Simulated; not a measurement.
# Bi4Pb2CdS9, r2SCAN: a self-consistent calculation at fixed positions

Program: an electronic-structure code (development build), plane waves with its own PAW datasets. The cell is strained, with displaced atoms. It was generated, and needn't be a real material.

## Input

Lengths are in Å, energies in eV and positions fractional. Keys for the starting density, mixing and convergence are left out.

```yaml
crystal:
  lattice:
    - [-0.031408, 4.005984, 0.032482]
    - [6.633512, -2.054502, 0.01935]
    - [2.532033, -0.141218, -15.176273]
  atoms:
    - { symbol: Bi, position: [0.741288, 0.502982, 0.873685] }
    - { symbol: Bi, position: [0.249471, 0.474524, 0.128499] }
    - { symbol: Bi, position: [0.3481, 0.685586, 0.566095] }
    - { symbol: Bi, position: [0.629645, 0.294363, 0.438954] }
    - { symbol: Pb, position: [0.036455, 0.06805, 0.687888] }
    - { symbol: Pb, position: [0.938033, 0.895195, 0.307365] }
    - { symbol: Cd, position: [0.99771, 0.009476, 0.99499] }
    - { symbol: S, position: [0.618155, 0.266727, 0.037642] }
    - { symbol: S, position: [0.33192, 0.730601, 0.962461] }
    - { symbol: S, position: [0.146914, 0.235092, 0.839327] }
    - { symbol: S, position: [0.894592, 0.781446, 0.165263] }
    - { symbol: S, position: [0.981667, 0.991374, 0.498694] }
    - { symbol: S, position: [0.71067, 0.416711, 0.610899] }
    - { symbol: S, position: [0.306645, 0.586188, 0.381038] }
    - { symbol: S, position: [0.453947, 0.807835, 0.73087] }
    - { symbol: S, position: [0.60807, 0.176825, 0.269077] }
kpoints:
  mp_grid: { grid: [5, 3, 2], shift: [0.5, 0.0, 0.0] }
magnetization:
  spin_polarized: false
scf:
  occupations: { method: fermi_dirac }
  lower_state_search: "off"
hamiltonian:
  pseudopotentials: { kind: paw }
  xc: r2scan
basis:
  ecutwfc: 500
```

## Result

- Free energy: -89913.3679 eV per cell, -5619.5855 eV per atom (its zero depends on the PAW datasets)
- Energy extrapolated to zero smearing: -89913.3668 eV per cell
- Valence electrons: 162
- k-points at the start of the run: 16
- Spin: not polarised

Electrons near each atom are the smooth valence density's integral over a sphere (radii in Å: Bi 1.40, Pb 1.40, Cd 1.40, S 1.32). The spheres may overlap, only waves up to 11 Å⁻¹ are summed, and the values aren't ionic charges.

| Atom | Electrons |
|---|---|
| Bi 1 | 12.57 |
| Bi 2 | 12.49 |
| Bi 3 | 12.63 |
| Bi 4 | 12.60 |
| Pb 5 | 11.98 |
| Pb 6 | 12.05 |
| Cd 7 | 18.56 |
| S 8 | 5.27 |
| S 9 | 5.24 |
| S 10 | 5.32 |
| S 11 | 5.32 |
| S 12 | 5.30 |
| S 13 | 5.30 |
| S 14 | 5.25 |
| S 15 | 5.33 |
| S 16 | 5.26 |

Long-wave Fourier components of the smooth valence density, as its integral over the cell times exp(-iG·r), in electrons:

| h k l | d, Å | Re | Im |
|---|---|---|---|
| 0 0 1 | 15.188 | 4.54 | 0.36 |
| 0 0 2 | 7.594 | 18.8 | 0.39 |
| 0 1 0 | 6.533 | 5.42 | -0.53 |
| 0 1 1 | 6.381 | 2.51 | -2.53 |
| 0 1 -1 | 5.682 | 0.86 | -2.86 |
| 0 1 2 | 5.395 | 4.61 | -3.45 |
| 0 0 3 | 5.063 | 12.8 | 3.90 |
| 0 1 -2 | 4.604 | -8.97 | -4.12 |
| 0 1 3 | 4.351 | 22.3 | 2.81 |
| 1 -1 0 | 3.843 | 22.6 | 0.78 |
| 1 0 0 | 3.816 | 15.7 | 1.15 |
| 0 0 4 | 3.797 | -0.14 | 2.25 |
| 1 -1 -1 | 3.782 | 17.0 | -0.65 |
| 1 0 1 | 3.728 | 18.3 | -1.49 |

This state isn't known to be the ground state.
